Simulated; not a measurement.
# IrHf2, r2SCAN: a self-consistent calculation at fixed positions

Program: an electronic-structure code (development build), plane waves with its own PAW datasets. The cell is a known structure type with other elements put in, at an estimated volume. It was generated, and needn't be a real material.

## Input

Lengths are in Å, energies in eV and positions fractional. Keys for the starting density, mixing and convergence are left out.

```yaml
crystal:
  lattice:
    - [0.0, 2.980789, 2.980789]
    - [2.980789, 0.0, 2.980789]
    - [2.980789, 2.980789, 0.0]
  atoms:
    - { symbol: Ir, position: [0.0, 0.0, 0.0] }
    - { symbol: Hf, position: [0.25, 0.25, 0.25] }
    - { symbol: Hf, position: [0.75, 0.75, 0.75] }
kpoints:
  mp_grid: { grid: [5, 5, 5], shift: [0.0, 0.0, 0.0] }
magnetization:
  spin_polarized: false
scf:
  occupations: { method: fermi_dirac, width: 0.0607 }
  lower_state_search: "off"
hamiltonian:
  pseudopotentials: { kind: paw }
  xc: r2scan
basis:
  ecutwfc: 500
```

## Result

- Free energy: -43415.3625 eV per cell, -14471.7875 eV per atom (its zero depends on the PAW datasets)
- Energy extrapolated to zero smearing: -43415.3405 eV per cell
- Valence electrons: 69
- k-points at the start of the run: 10
- Spin: not polarised

Electrons near each atom are the smooth valence density's integral over a sphere (radii in Å: Ir 1.40, Hf 1.40). The spheres may overlap, only waves up to 11 Å⁻¹ are summed, and the values aren't ionic charges.

| Atom | Electrons |
|---|---|
| Ir 1 | 16.81 |
| Hf 2 | 24.53 |
| Hf 3 | 24.53 |

Long-wave Fourier components of the smooth valence density, as its integral over the cell times exp(-iG·r), in electrons:

| h k l | d, Å | Re | Im |
|---|---|---|---|
| 0 0 1 | 3.442 | 11.3 | 0.00 |
| 0 1 0 | 3.442 | 11.3 | 0.00 |
| 1 0 0 | 3.442 | 11.3 | 0.00 |
| 1 1 1 | 3.442 | 11.3 | 0.00 |
| 0 1 1 | 2.981 | -24.8 | 0.00 |
| 1 0 1 | 2.981 | -24.8 | 0.00 |
| 1 1 0 | 2.981 | -24.8 | 0.00 |
| 0 1 -1 | 2.108 | 32.0 | 0.00 |
| 1 0 -1 | 2.108 | 32.0 | 0.00 |
| 1 1 2 | 2.108 | 32.0 | 0.00 |
| 1 -1 0 | 2.108 | 32.0 | 0.00 |
| 1 2 1 | 2.108 | 32.0 | 0.00 |
| 2 1 1 | 2.108 | 32.0 | 0.00 |
| 0 1 2 | 1.798 | 4.42 | 0.00 |

This state isn't known to be the ground state.
